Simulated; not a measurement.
# Lu2P2O8, a composed functional: a self-consistent calculation at fixed positions

Program: an electronic-structure code (development build), plane waves with its own PAW datasets. The cell matches entry 9011136 of the Crystallography Open Database, at 1.015 times its volume per atom.

## Input

Lengths are in Å, energies in eV and positions fractional. Keys for the starting density, mixing and convergence are left out.

```yaml
crystal:
  lattice:
    - [-3.4129616, 3.4129616, 2.99237137]
    - [3.4129616, -3.4129616, 2.99237137]
    - [3.4129616, 3.4129616, -2.99237137]
  atoms:
    - { symbol: Lu, position: [0.875, 0.125, 0.75] }
    - { symbol: Lu, position: [0.125, 0.875, 0.25] }
    - { symbol: P, position: [0.625, 0.375, 0.25] }
    - { symbol: P, position: [0.375, 0.625, 0.75] }
    - { symbol: O, position: [0.6399, 0.2139, 0.426] }
    - { symbol: O, position: [0.2139, 0.2879, 0.574] }
    - { symbol: O, position: [0.2879, 0.2139, 0.074] }
    - { symbol: O, position: [0.2139, 0.6399, 0.926] }
    - { symbol: O, position: [0.3601, 0.7861, 0.574] }
    - { symbol: O, position: [0.7861, 0.3601, 0.074] }
    - { symbol: O, position: [0.7121, 0.7861, 0.926] }
    - { symbol: O, position: [0.7861, 0.7121, 0.426] }
kpoints:
  mp_grid: { grid: [4, 4, 4], shift: [0.5, 0.5, 0.5] }
magnetization:
  spin_polarized: false
scf:
  occupations: { method: gaussian, width: 0.2864 }
  lower_state_search: "off"
hamiltonian:
  pseudopotentials: { kind: paw }
  xc: { exchange: pbe, correlation: vwn5 }
basis:
  ecutwfc: 420
```

## Result

- Free energy: -35793.6443 eV per cell, -2982.8037 eV per atom (its zero depends on the PAW datasets)
- Energy extrapolated to zero smearing: -35793.6443 eV per cell
- Valence electrons: 108
- k-points at the start of the run: 11
- Spin: not polarised

Electrons near each atom are the smooth valence density's integral over a sphere (radii in Å: Lu 1.40, P 1.39, O 0.95). The spheres may overlap, only waves up to 11 Å⁻¹ are summed, and the values aren't ionic charges.

| Atom | Electrons |
|---|---|
| Lu 1 | 22.93 |
| Lu 2 | 22.93 |
| P 3 | 9.78 |
| P 4 | 9.78 |
| O 5 | 5.97 |
| O 6 | 5.97 |
| O 7 | 5.97 |
| O 8 | 5.97 |
| O 9 | 5.97 |
| O 10 | 5.97 |
| O 11 | 5.97 |
| O 12 | 5.97 |

Long-wave Fourier components of the smooth valence density, as its integral over the cell times exp(-iG·r), in electrons:

| h k l | d, Å | Re | Im |
|---|---|---|---|
| 0 1 0 | 4.500 | 20.4 | 0.00 |
| 0 1 -1 | 4.500 | -20.4 | 0.00 |
| 1 0 0 | 4.500 | 20.4 | 0.00 |
| 1 0 -1 | 4.500 | 20.4 | 0.00 |
| 1 -1 1 | 3.413 | -48.4 | 0.00 |
| 1 -1 -1 | 3.413 | 48.4 | 0.00 |
| 0 1 1 | 2.719 | 11.5 | 0.00 |
| 0 1 -2 | 2.719 | -11.5 | 0.00 |
| 1 0 1 | 2.719 | -11.5 | 0.00 |
| 1 0 -2 | 2.719 | -11.5 | 0.00 |
| 1 -2 0 | 2.719 | -11.5 | 0.00 |
| 1 -2 1 | 2.719 | -11.5 | 0.00 |
| 2 -1 0 | 2.719 | -11.5 | 0.00 |
| 2 -1 -1 | 2.719 | 11.5 | 0.00 |

This state isn't known to be the ground state.
